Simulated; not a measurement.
# Ni2C2O6, r2SCAN +U: a self-consistent calculation at fixed positions

Program: an electronic-structure code (development build), plane waves with its own PAW datasets. The cell is strained, with displaced atoms. It was generated, and needn't be a real material.

## Input

Lengths are in Å, energies in eV and positions fractional. Keys for the starting density, mixing and convergence are left out.

```yaml
crystal:
  lattice:
    - [2.341172, 4.059817, 0.005739]
    - [-2.346549, 4.062921, 0.003897]
    - [-2.342791, 1.361277, 5.000611]
  symmetry: { detect: false, time_reversal: true }
  atoms:
    - { symbol: Ni, position: [0.029888, 0.990873, 0.014858], spin: 2.0 }
    - { symbol: Ni, position: [0.500221, 0.004948, 0.500018], spin: 2.0 }
    - { symbol: C, position: [0.266839, 0.517876, 0.738225] }
    - { symbol: C, position: [0.748278, 0.504973, 0.241113] }
    - { symbol: O, position: [0.5221, 0.24586, 0.746549] }
    - { symbol: O, position: [0.253683, 0.75947, 0.763781] }
    - { symbol: O, position: [0.959841, 0.514763, 0.742524] }
    - { symbol: O, position: [0.460536, 0.793389, 0.220501] }
    - { symbol: O, position: [0.770089, 0.201384, 0.264468] }
    - { symbol: O, position: [0.014913, 0.524321, 0.225266] }
kpoints:
  mp_grid: { grid: [5, 5, 4], shift: [0.0, 0.0, 0.0] }
magnetization:
  spin_polarized: true
scf:
  occupations: { method: fermi_dirac, width: 0.0429 }
  lower_state_search: standard
hamiltonian:
  pseudopotentials: { kind: paw }
  xc: r2scan
  hubbard:
    projectors: all-electron-ortho-atomic
    sites: [{ species: Ni, l: d, u_eff: 6.08 }]
basis:
  ecutwfc: 500
```

## Result

- Free energy: -15601.1783 eV per cell, -1560.1178 eV per atom (its zero depends on the PAW datasets)
- Energy extrapolated to zero smearing: -15601.1783 eV per cell
- Valence electrons: 80
- k-points at the start of the run: 51
- Spin: collinear
- Total spin moment of the cell: about 0.0 μB

Electrons near each atom are the smooth valence density's integral over a sphere (radii in Å: Ni 1.38, C 1.06, O 0.95). The spheres may overlap, only waves up to 11 Å⁻¹ are summed, and the values aren't ionic charges. The spin moments are the program's own, from other spheres that don't overlap.

| Atom | Electrons | Spin moment, μB |
|---|---|---|
| Ni 1 | 17.47 | -1.73 |
| Ni 2 | 17.09 | 1.79 |
| C 3 | 6.24 | 0.00 |
| C 4 | 5.65 | 0.00 |
| O 5 | 6.10 | 0.00 |
| O 6 | 6.19 | 0.00 |
| O 7 | 5.84 | 0.00 |
| O 8 | 6.01 | -0.01 |
| O 9 | 5.96 | 0.00 |
| O 10 | 5.99 | -0.01 |

Long-wave Fourier components of the smooth valence density, as the integral over the cell of the density times exp(-iG·r), in electrons:

| h k l | d, Å | Re | Im |
|---|---|---|---|
| 0 0 1 | 5.000 | 1.35 | -1.25 |
| 0 1 1 | 3.922 | -0.23 | -0.67 |
| 1 0 0 | 3.919 | 0.07 | -2.49 |
| 1 1 0 | 3.918 | 0.89 | -0.60 |
| 1 1 1 | 3.575 | 16.7 | -3.76 |
| 0 1 0 | 3.571 | 17.5 | 1.94 |
| 1 0 -1 | 3.566 | 17.5 | -1.15 |
| 1 0 1 | 2.757 | 33.7 | -5.45 |
| 0 1 2 | 2.756 | 36.1 | -1.12 |
| 1 1 -1 | 2.752 | 34.1 | -2.83 |
| 0 0 2 | 2.500 | -1.87 | -4.48 |
| 1 1 2 | 2.416 | -2.44 | -1.42 |
| 0 1 -1 | 2.413 | -0.48 | 5.56 |
| 1 0 -2 | 2.410 | 0.18 | -0.27 |

This state isn't known to be the ground state.
